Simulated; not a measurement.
# Cu2Al2O4, PBE +U: a self-consistent calculation at fixed positions

Program: an electronic-structure code (development build), plane waves with its own PAW datasets. The cell is strained, with displaced atoms. It was generated, and needn't be a real material.

## Input

Lengths are in Å, energies in eV and positions fractional. Keys for the starting density, mixing and convergence are left out.

```yaml
crystal:
  lattice:
    - [2.877613, -0.006978, 0.020657]
    - [-1.44485, 2.507078, 0.024789]
    - [0.082603, 0.162153, 11.441828]
  atoms:
    - { symbol: Cu, position: [0.324673, 0.667925, 0.255236] }
    - { symbol: Cu, position: [0.672015, 0.340027, 0.755228] }
    - { symbol: Al, position: [0.002248, 0.987334, 0.996914] }
    - { symbol: Al, position: [0.010379, 0.012946, 0.487304] }
    - { symbol: O, position: [0.334636, 0.707342, 0.075204] }
    - { symbol: O, position: [0.696867, 0.369469, 0.586217] }
    - { symbol: O, position: [0.312001, 0.669622, 0.402882] }
    - { symbol: O, position: [0.689664, 0.29976, 0.918964] }
kpoints:
  mp_grid: { grid: [7, 7, 2], shift: [0.5, 0.5, 0.0] }
magnetization:
  spin_polarized: false
scf:
  occupations: { method: methfessel_paxton, width: 0.0234 }
hamiltonian:
  pseudopotentials: { kind: paw }
  xc: pbe
  hubbard:
    projectors: all-electron-ortho-atomic
    sites: [{ species: Cu, l: d, u_eff: 6.04 }]
basis:
  ecutwfc: 420
```

## Result

- Free energy: -16598.9398 eV per cell, -2074.8675 eV per atom (its zero depends on the PAW datasets)
- Energy extrapolated to zero smearing: -16598.9398 eV per cell
- Valence electrons: 68
- k-points at the start of the run: 50
- Spin: not polarised

Electrons near each atom are the smooth valence density's integral over a sphere (radii in Å: Cu 1.40, Al 1.40, O 0.95). The spheres may overlap, only waves up to 11 Å⁻¹ are summed, and the values aren't ionic charges.

| Atom | Electrons |
|---|---|
| Cu 1 | 19.16 |
| Cu 2 | 18.76 |
| Al 3 | 4.23 |
| Al 4 | 3.40 |
| O 5 | 5.85 |
| O 6 | 5.75 |
| O 7 | 5.95 |
| O 8 | 5.89 |

Eigenvalues of the Hubbard occupation matrices (for one spin):

- Cu 1 3d: 0.90 0.99 1.00 1.00 1.00
- Cu 2 3d: 0.91 0.99 0.99 1.00 1.00

Long-wave Fourier components of the smooth valence density, as the integral over the cell of the density times exp(-iG·r), in electrons:

| h k l | d, Å | Re | Im |
|---|---|---|---|
| 0 0 1 | 11.438 | 0.55 | -0.28 |
| 0 0 2 | 5.719 | -20.5 | 3.10 |
| 0 0 3 | 3.812 | 2.61 | 0.10 |
| 0 0 4 | 2.859 | 20.0 | -4.72 |
| 0 1 0 | 2.503 | -20.2 | 0.98 |
| 1 -1 0 | 2.500 | -23.7 | -0.59 |
| 1 0 0 | 2.489 | -18.1 | 0.19 |
| 0 1 1 | 2.459 | 31.3 | -1.95 |
| 1 0 1 | 2.446 | -31.1 | 0.91 |
| 1 -1 -1 | 2.443 | -29.7 | -1.01 |
| 1 -1 1 | 2.442 | 26.7 | 1.02 |
| 0 1 -1 | 2.431 | -27.3 | -0.03 |
| 1 0 -1 | 2.419 | 29.5 | 0.64 |
| 0 1 2 | 2.317 | 10.7 | -0.72 |

This state isn't known to be the ground state.
